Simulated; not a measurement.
# Se2Cu3Cl2O6, a composed functional: a self-consistent calculation at fixed positions

Program: an electronic-structure code (development build), plane waves with its own PAW datasets. The cell is strained, with displaced atoms. It was generated, and needn't be a real material.

## Input

Lengths are in Å, energies in eV and positions fractional. Keys for the starting density, mixing and convergence are left out.

```yaml
crystal:
  lattice:
    - [4.23981, 3.146765, -0.153344]
    - [4.207926, -3.100946, -0.049432]
    - [2.641517, 0.132358, -7.555891]
  atoms:
    - { symbol: Se, position: [0.82786, 0.829216, 0.757341] }
    - { symbol: Se, position: [0.148489, 0.189992, 0.26094] }
    - { symbol: Cu, position: [0.995122, 0.011911, 0.987761] }
    - { symbol: Cu, position: [0.434543, 0.432835, 0.81405] }
    - { symbol: Cu, position: [0.544378, 0.548407, 0.209663] }
    - { symbol: Cl, position: [0.296988, 0.300074, 0.60336] }
    - { symbol: Cl, position: [0.722876, 0.702816, 0.375685] }
    - { symbol: O, position: [0.684981, 0.10713, 0.848803] }
    - { symbol: O, position: [0.867082, 0.275069, 0.138107] }
    - { symbol: O, position: [0.303252, 0.88312, 0.117486] }
    - { symbol: O, position: [0.122651, 0.743726, 0.83916] }
    - { symbol: O, position: [0.345981, 0.320478, 0.11961] }
    - { symbol: O, position: [0.653822, 0.644938, 0.864643] }
kpoints:
  mp_grid: { grid: [4, 4, 3], shift: [0.5, 0.5, 0.5] }
magnetization:
  spin_polarized: false
scf:
  occupations: { method: fermi_dirac, width: 0.0593 }
  lower_state_search: "off"
hamiltonian:
  pseudopotentials: { kind: paw }
  xc:
    exchange: { pbe: { weight: 1.0, kappa: 0.662, mu: 0.1888 } }
    correlation: { pbe: { weight: 1.0, beta: 0.0678 } }
basis:
  ecutwfc: 420
```

## Result

- Free energy: -36251.7441 eV per cell, -2788.5957 eV per atom (its zero depends on the PAW datasets)
- Energy extrapolated to zero smearing: -36251.7136 eV per cell
- Valence electrons: 139
- k-points at the start of the run: 24
- Spin: not polarised

Electrons near each atom are the smooth valence density's integral over a sphere (radii in Å: Se 1.40, Cu 1.40, Cl 1.28, O 0.95). The spheres may overlap, only waves up to 11 Å⁻¹ are summed, and the values aren't ionic charges.

| Atom | Electrons |
|---|---|
| Se 1 | 17.88 |
| Se 2 | 16.70 |
| Cu 3 | 18.81 |
| Cu 4 | 18.91 |
| Cu 5 | 18.72 |
| Cl 6 | 6.16 |
| Cl 7 | 6.17 |
| O 8 | 5.84 |
| O 9 | 5.65 |
| O 10 | 5.55 |
| O 11 | 5.75 |
| O 12 | 6.09 |
| O 13 | 6.15 |

Long-wave Fourier components of the smooth valence density, as its integral over the cell times exp(-iG·r), in electrons:

| h k l | d, Å | Re | Im |
|---|---|---|---|
| 0 0 1 | 7.487 | 41.9 | 1.65 |
| 0 1 0 | 4.904 | -5.13 | -3.98 |
| 1 0 0 | 4.898 | -5.70 | -0.24 |
| 1 0 1 | 4.651 | -6.31 | 0.59 |
| 0 1 1 | 4.522 | -5.62 | 2.98 |
| 1 1 1 | 4.152 | -17.2 | 0.35 |
| 1 1 0 | 3.954 | 24.5 | 2.33 |
| 0 1 -1 | 3.781 | 23.6 | -5.69 |
| 0 0 2 | 3.744 | -35.9 | 8.15 |
| 1 0 -1 | 3.706 | 16.6 | -0.68 |
| 1 0 2 | 3.401 | 12.6 | -1.84 |
| 1 1 2 | 3.377 | -8.31 | -0.43 |
| 0 1 2 | 3.299 | 15.8 | -1.97 |
| 1 -1 0 | 3.123 | 66.7 | 2.55 |

This state isn't known to be the ground state.
